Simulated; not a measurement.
# Se8Ag4In4, r2SCAN: a self-consistent calculation at fixed positions

Program: an electronic-structure code (development build), plane waves with its own PAW datasets. The cell is a slab in vacuum. It was generated, and needn't be a real material.

## Input

Lengths are in Å, energies in eV and positions fractional. Keys for the starting density, mixing and convergence are left out.

```yaml
crystal:
  lattice:
    - [5.994711, 0.0, 0.0]
    - [3.371309, -6.479768, 0.0]
    - [0.0, 0.0, 26.93264162]
  atoms:
    - { symbol: Se, position: [0.332548, 0.970814, 0.41631947] }
    - { symbol: Se, position: [0.169251, 0.323822, 0.6095647] }
    - { symbol: Se, position: [0.591911, 0.363328, 0.36257232] }
    - { symbol: Se, position: [0.435149, 0.724269, 0.56275484] }
    - { symbol: Se, position: [0.876091, 0.785653, 0.31560217] }
    - { symbol: Se, position: [0.776875, 0.156964, 0.51045645] }
    - { symbol: Se, position: [0.036913, 0.545777, 0.46407697] }
    - { symbol: Se, position: [0.968683, 0.9063, 0.65431088] }
    - { symbol: Ag, position: [0.963647, 0.075469, 0.33289352] }
    - { symbol: Ag, position: [0.890348, 0.418555, 0.53871276] }
    - { symbol: Ag, position: [0.648241, 0.695529, 0.38604999] }
    - { symbol: Ag, position: [0.540404, 0.051015, 0.58680231] }
    - { symbol: In, position: [0.432813, 0.24369, 0.43936002] }
    - { symbol: In, position: [0.33966, 0.599499, 0.64220094] }
    - { symbol: In, position: [0.141766, 0.842078, 0.49172173] }
    - { symbol: In, position: [0.057579, 0.192217, 0.68439784] }
kpoints:
  mp_grid: { grid: [4, 3, 1], shift: [0.5, 0.0, 0.0] }
magnetization:
  spin_polarized: false
scf:
  occupations: { method: fermi_dirac }
  lower_state_search: "off"
hamiltonian:
  pseudopotentials: { kind: paw }
  xc: r2scan
efield:
  axis: 3
  dipole_correction: true
  amplitude: 0.289
basis:
  ecutwfc: 500
```

## Result

- Free energy: -96687.6731 eV per cell, -6042.9796 eV per atom (its zero depends on the PAW datasets)
- Energy extrapolated to zero smearing: -96687.5078 eV per cell
- Valence electrons: 256
- k-points at the start of the run: 6
- Spin: not polarised

Electrons near each atom are the smooth valence density's integral over a sphere (radii in Å: Se 1.40, Ag 1.40, In 1.40). The spheres may overlap, only waves up to 11 Å⁻¹ are summed, and the values aren't ionic charges.

| Atom | Electrons |
|---|---|
| Se 1 | 15.40 |
| Se 2 | 15.36 |
| Se 3 | 15.05 |
| Se 4 | 15.20 |
| Se 5 | 14.86 |
| Se 6 | 15.26 |
| Se 7 | 15.14 |
| Se 8 | 15.18 |
| Ag 9 | 18.04 |
| Ag 10 | 18.24 |
| Ag 11 | 18.25 |
| Ag 12 | 18.10 |
| In 13 | 11.59 |
| In 14 | 11.52 |
| In 15 | 11.58 |
| In 16 | 11.44 |

Long-wave Fourier components of the smooth valence density, as its integral over the cell times exp(-iG·r), in electrons:

| h k l | d, Å | Re | Im |
|---|---|---|---|
| 0 0 1 | 26.933 | -194 | -6.03 |
| 0 0 2 | 13.466 | 61.2 | 2.04 |
| 0 0 3 | 8.977 | 37.8 | 10.1 |
| 0 0 4 | 6.733 | -48.8 | -18.4 |
| 0 1 0 | 6.480 | 17.6 | -3.83 |
| 0 1 1 | 6.300 | 6.67 | 2.28 |
| 0 1 -1 | 6.300 | -19.8 | 7.79 |
| 0 1 2 | 5.839 | -26.4 | -5.35 |
| 0 1 -2 | 5.839 | -1.21 | -8.80 |
| 1 1 0 | 5.557 | 8.39 | -7.39 |
| 1 1 1 | 5.442 | 1.78 | 5.97 |
| 1 1 -1 | 5.442 | -2.30 | 12.0 |
| 0 0 5 | 5.386 | 5.39 | 14.8 |
| 1 0 0 | 5.318 | 19.2 | 7.41 |

This state isn't known to be the ground state.
